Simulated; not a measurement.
# Nd2Ir4, PBE: a self-consistent calculation at fixed positions

Program: an electronic-structure code (development build), plane waves with its own PAW datasets. The cell is a known structure type with other elements put in, at an estimated volume. It was generated, and needn't be a real material.

## Input

Lengths are in Å, energies in eV and positions fractional. Keys for the starting density, mixing and convergence are left out.

```yaml
crystal:
  lattice:
    - [0.0, 3.752214, 3.752214]
    - [3.752214, 0.0, 3.752214]
    - [3.752214, 3.752214, 0.0]
  atoms:
    - { symbol: Nd, position: [0.0, 0.0, 0.0] }
    - { symbol: Nd, position: [0.25, 0.25, 0.25] }
    - { symbol: Ir, position: [0.625, 0.625, 0.625] }
    - { symbol: Ir, position: [0.125, 0.625, 0.625] }
    - { symbol: Ir, position: [0.625, 0.625, 0.125] }
    - { symbol: Ir, position: [0.625, 0.125, 0.625] }
kpoints:
  mp_grid: { grid: [4, 4, 4], shift: [0.0, 0.0, 0.0] }
magnetization:
  spin_polarized: false
scf:
  occupations: { method: fermi_dirac, width: 0.0292 }
  lower_state_search: "off"
hamiltonian:
  pseudopotentials: { kind: paw }
  xc: pbe
basis:
  ecutwfc: 420
```

## Result

- Free energy: -62404.4817 eV per cell, -10400.7470 eV per atom (its zero depends on the PAW datasets)
- Energy extrapolated to zero smearing: -62404.4443 eV per cell
- Valence electrons: 96
- k-points at the start of the run: 8
- Spin: not polarised

Electrons near each atom are the smooth valence density's integral over a sphere (radii in Å: Nd 1.40, Ir 1.40). The spheres may overlap, only waves up to 11 Å⁻¹ are summed, and the values aren't ionic charges.

| Atom | Electrons |
|---|---|
| Nd 1 | 11.71 |
| Nd 2 | 11.71 |
| Ir 3 | 16.20 |
| Ir 4 | 16.20 |
| Ir 5 | 16.20 |
| Ir 6 | 16.20 |

Long-wave Fourier components of the smooth valence density, as its integral over the cell times exp(-iG·r), in electrons:

| h k l | d, Å | Re | Im |
|---|---|---|---|
| 0 1 0 | 4.333 | -8.97 | 8.97 |
| 1 0 0 | 4.333 | -8.97 | 8.97 |
| 0 0 1 | 4.333 | -8.97 | 8.97 |
| 1 1 1 | 4.333 | -8.97 | -8.97 |
| 0 1 -1 | 2.653 | 10.8 | 0.00 |
| 1 0 -1 | 2.653 | 10.8 | 0.00 |
| 1 2 1 | 2.653 | 10.8 | 0.00 |
| 1 -1 0 | 2.653 | 10.8 | 0.00 |
| 2 1 1 | 2.653 | 10.8 | 0.00 |
| 1 1 2 | 2.653 | 10.8 | 0.00 |
| 0 2 1 | 2.263 | 14.0 | 14.0 |
| 1 1 -1 | 2.263 | 14.0 | -14.0 |
| 1 2 0 | 2.263 | 14.0 | 14.0 |
| 1 -1 1 | 2.263 | 14.0 | -14.0 |

This state isn't known to be the ground state.
